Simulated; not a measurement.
# Ir4Cm2, a composed functional: a self-consistent calculation at fixed positions

Program: an electronic-structure code (development build), plane waves with its own PAW datasets. The cell is strained, with displaced atoms. It was generated, and needn't be a real material.

## Input

Lengths are in Å, energies in eV and positions fractional. Keys for the starting density, mixing and convergence are left out.

```yaml
crystal:
  lattice:
    - [0.030173, 3.857621, 3.811935]
    - [3.740361, 0.047212, 3.794897]
    - [3.724901, 3.825123, 0.062672]
  atoms:
    - { symbol: Ir, position: [0.66729, 0.70555, 0.500038], spin: 1.0 }
    - { symbol: Ir, position: [0.12521, 0.655279, 0.560262], spin: 1.0 }
    - { symbol: Ir, position: [0.582669, 0.671511, 0.127558], spin: 1.0 }
    - { symbol: Ir, position: [0.64075, 0.160137, 0.553214], spin: 1.0 }
    - { symbol: Cm, position: [0.023679, 0.99024, 0.959949], spin: 7.0 }
    - { symbol: Cm, position: [0.235766, 0.285376, 0.216732], spin: 7.0 }
kpoints:
  mp_grid: { grid: [3, 3, 3], shift: [0, 0, 0] }
magnetization:
  spin_polarized: true
scf:
  occupations: { method: fermi_dirac }
hamiltonian:
  pseudopotentials: { kind: paw }
  xc:
    exchange: pbe
    correlation: pbe
    exx: { coeff: 0.457, omega: 0.248 }
basis:
  ecutwfc: 420
```

## Result

The hybrid ran on the mesh above. Its free energy and density were then corrected to a 4×4×4 mesh, by adding the change that a PBE run showed between the two meshes.

- Free energy: -80137.1260 eV per cell, -13356.1877 eV per atom (its zero depends on the PAW datasets)
- Valence electrons: 104
- k-points at the start of the run: 14
- Spin: collinear
- Total spin moment of the cell: about 13.9 μB

Electrons near each atom are the smooth valence density's integral over a sphere (radii in Å: Ir 1.40, Cm 1.40). The spheres may overlap, only waves up to 11 Å⁻¹ are summed, and the values aren't ionic charges. The spin moments are the program's own, from other spheres that don't overlap.

| Atom | Electrons | Spin moment, μB |
|---|---|---|
| Ir 1 | 16.50 | -0.12 |
| Ir 2 | 16.40 | -0.22 |
| Ir 3 | 16.50 | -0.10 |
| Ir 4 | 16.30 | -0.21 |
| Cm 5 | 15.53 | 6.76 |
| Cm 6 | 15.50 | 6.89 |

Long-wave Fourier components of the smooth valence density, as its integral over the cell times exp(-iG·r), in electrons:

| h k l | d, Å | Re | Im |
|---|---|---|---|
| 1 1 1 | 4.405 | -3.83 | -5.98 |
| 1 0 0 | 4.358 | -2.99 | 3.99 |
| 0 1 0 | 4.333 | -0.09 | 12.1 |
| 0 0 1 | 4.309 | -13.3 | -9.60 |
| 1 0 1 | 3.817 | 2.89 | -1.29 |
| 1 1 0 | 3.771 | -2.62 | 3.16 |
| 0 1 1 | 3.717 | 6.21 | 3.58 |
| 2 1 1 | 2.711 | 17.0 | 4.18 |
| 1 1 2 | 2.668 | 15.1 | 9.86 |
| 1 2 1 | 2.664 | 16.8 | 2.99 |
| 1 -1 0 | 2.658 | 14.6 | 4.79 |
| 0 1 -1 | 2.655 | 9.97 | -10.5 |
| 1 0 -1 | 2.631 | 11.1 | -15.2 |
| 2 1 2 | 2.312 | 22.6 | -9.48 |

This state isn't known to be the ground state. An open f shell has many self-consistent states, and a run often ends in a higher one.
